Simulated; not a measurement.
# F6Au2K2, a composed functional: a self-consistent calculation at fixed positions

Program: an electronic-structure code (development build), plane waves with its own PAW datasets. The cell is a known structure type with other elements put in, at an estimated volume, with no exact symmetry. It was generated, and needn't be a real material.

## Input

Lengths are in Å, energies in eV and positions fractional. Keys for the starting density, mixing and convergence are left out.

```yaml
crystal:
  lattice:
    - [-3.0257893, 2.99025838, 3.91906697]
    - [3.03729889, -3.03840861, 3.96450467]
    - [3.01129721, 3.02391652, -3.95573849]
  atoms:
    - { symbol: F, position: [0.727065, 0.217203, 0.932659] }
    - { symbol: F, position: [0.258296, 0.266154, 0.511866] }
    - { symbol: F, position: [0.27113, 0.8029, 0.040834] }
    - { symbol: F, position: [0.782051, 0.738714, 0.501346] }
    - { symbol: Au, position: [0.463856, 0.976492, 0.490836] }
    - { symbol: Au, position: [0.014699, 0.487418, 0.500649] }
    - { symbol: K, position: [0.221066, 0.250273, 0.986537] }
    - { symbol: K, position: [0.730171, 0.773672, 0.029382] }
    - { symbol: F, position: [0.741484, 0.230893, 0.49345] }
    - { symbol: F, position: [0.260355, 0.749191, 0.476706] }
kpoints:
  mp_grid: { grid: [4, 4, 4], shift: [0.0, 0.0, 0.0] }
magnetization:
  spin_polarized: false
scf:
  occupations: { method: gaussian, width: 0.0965 }
  lower_state_search: "off"
hamiltonian:
  pseudopotentials: { kind: paw }
  xc:
    exchange: { pbe: { weight: 1.0, kappa: 1.282, mu: 0.2354 } }
    correlation: lda
basis:
  ecutwfc: 420
```

## Result

- Free energy: -34609.9972 eV per cell, -3460.9997 eV per atom (its zero depends on the PAW datasets)
- Energy extrapolated to zero smearing: -34609.9967 eV per cell
- Valence electrons: 98
- k-points at the start of the run: 36
- Spin: not polarised

Electrons near each atom are the smooth valence density's integral over a sphere (radii in Å: F 0.96, Au 1.40, K 1.40). The spheres may overlap, only waves up to 11 Å⁻¹ are summed, and the values aren't ionic charges.

| Atom | Electrons |
|---|---|
| F 1 | 6.81 |
| F 2 | 6.81 |
| F 3 | 6.79 |
| F 4 | 6.75 |
| Au 5 | 19.23 |
| Au 6 | 18.13 |
| K 7 | 7.85 |
| K 8 | 7.85 |
| F 9 | 6.79 |
| F 10 | 7.11 |

Long-wave Fourier components of the smooth valence density, as its integral over the cell times exp(-iG·r), in electrons:

| h k l | d, Å | Re | Im |
|---|---|---|---|
| 0 1 -1 | 4.810 | -2.29 | 0.16 |
| 0 1 0 | 4.805 | 3.79 | 0.76 |
| 1 0 -1 | 4.792 | 0.88 | 3.30 |
| 1 0 0 | 4.753 | -0.72 | -4.79 |
| 1 -1 0 | 4.275 | -29.0 | 2.95 |
| 0 0 1 | 4.255 | -29.7 | -1.10 |
| 1 1 -1 | 3.942 | 27.6 | 0.09 |
| 1 -1 -1 | 3.024 | 23.1 | 0.12 |
| 1 -1 1 | 3.007 | 22.5 | 1.63 |
| 0 2 -1 | 2.913 | -21.2 | -0.87 |
| 1 1 -2 | 2.901 | -22.1 | -7.60 |
| 2 0 -1 | 2.882 | -20.5 | -8.21 |
| 1 1 0 | 2.882 | -21.7 | -3.18 |
| 1 -2 0 | 2.567 | -5.86 | -1.79 |

This state isn't known to be the ground state.
